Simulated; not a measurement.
# Ru2S8Lu4, r2SCAN: a self-consistent calculation at fixed positions

Program: an electronic-structure code (development build), plane waves with its own PAW datasets. The cell is a known structure type with other elements put in, at an estimated volume. It was generated, and needn't be a real material.

## Input

Lengths are in Å, energies in eV and positions fractional. Keys for the starting density, mixing and convergence are left out.

```yaml
crystal:
  lattice:
    - [0.0, 5.514938, 5.514938]
    - [5.514938, 0.0, 5.514938]
    - [5.514938, 5.514938, 0.0]
  atoms:
    - { symbol: Ru, position: [0.0, 0.0, 0.0] }
    - { symbol: Ru, position: [0.25, 0.25, 0.25] }
    - { symbol: S, position: [0.376, 0.376, 0.376] }
    - { symbol: S, position: [0.378, 0.874, 0.874] }
    - { symbol: S, position: [0.376, 0.376, 0.872] }
    - { symbol: S, position: [0.874, 0.378, 0.874] }
    - { symbol: S, position: [0.872, 0.376, 0.376] }
    - { symbol: S, position: [0.874, 0.874, 0.874] }
    - { symbol: S, position: [0.376, 0.872, 0.376] }
    - { symbol: S, position: [0.874, 0.874, 0.378] }
    - { symbol: Lu, position: [0.625, 0.625, 0.625] }
    - { symbol: Lu, position: [0.125, 0.625, 0.625] }
    - { symbol: Lu, position: [0.625, 0.625, 0.125] }
    - { symbol: Lu, position: [0.625, 0.125, 0.625] }
kpoints:
  mp_grid: { grid: [3, 3, 3], shift: [0.0, 0.0, 0.0] }
magnetization:
  spin_polarized: false
scf:
  occupations: { method: methfessel_paxton, width: 0.0306 }
  lower_state_search: "off"
hamiltonian:
  pseudopotentials: { kind: paw }
  xc: r2scan
basis:
  ecutwfc: 500
```

## Result

- Free energy: -78021.8313 eV per cell, -5572.9879 eV per atom (its zero depends on the PAW datasets)
- Energy extrapolated to zero smearing: -78021.8309 eV per cell
- Valence electrons: 180
- k-points at the start of the run: 4
- Spin: not polarised

Electrons near each atom are the smooth valence density's integral over a sphere (radii in Å: Ru 1.40, S 1.32, Lu 1.40). The spheres may overlap, only waves up to 11 Å⁻¹ are summed, and the values aren't ionic charges.

| Atom | Electrons |
|---|---|
| Ru 1 | 14.92 |
| Ru 2 | 14.92 |
| S 3 | 5.42 |
| S 4 | 5.42 |
| S 5 | 5.42 |
| S 6 | 5.42 |
| S 7 | 5.42 |
| S 8 | 5.42 |
| S 9 | 5.42 |
| S 10 | 5.42 |
| Lu 11 | 22.78 |
| Lu 12 | 22.78 |
| Lu 13 | 22.78 |
| Lu 14 | 22.78 |

Long-wave Fourier components of the smooth valence density, as its integral over the cell times exp(-iG·r), in electrons:

| h k l | d, Å | Re | Im |
|---|---|---|---|
| 0 0 1 | 6.368 | -17.9 | 17.9 |
| 0 1 0 | 6.368 | -17.9 | 17.9 |
| 1 0 0 | 6.368 | -17.9 | 17.9 |
| 1 1 1 | 6.368 | -17.9 | -17.9 |
| 1 2 1 | 3.900 | 23.1 | 0.00 |
| 2 1 1 | 3.900 | 23.1 | 0.00 |
| 0 1 -1 | 3.900 | 23.1 | 0.00 |
| 1 0 -1 | 3.900 | 23.1 | 0.00 |
| 1 1 2 | 3.900 | 23.1 | 0.00 |
| 1 -1 0 | 3.900 | 23.1 | 0.00 |
| 0 1 2 | 3.326 | 36.0 | 36.0 |
| 0 2 1 | 3.326 | 36.0 | 36.0 |
| 1 0 2 | 3.326 | 36.0 | 36.0 |
| 1 1 -1 | 3.326 | 36.0 | -36.0 |

This state isn't known to be the ground state.
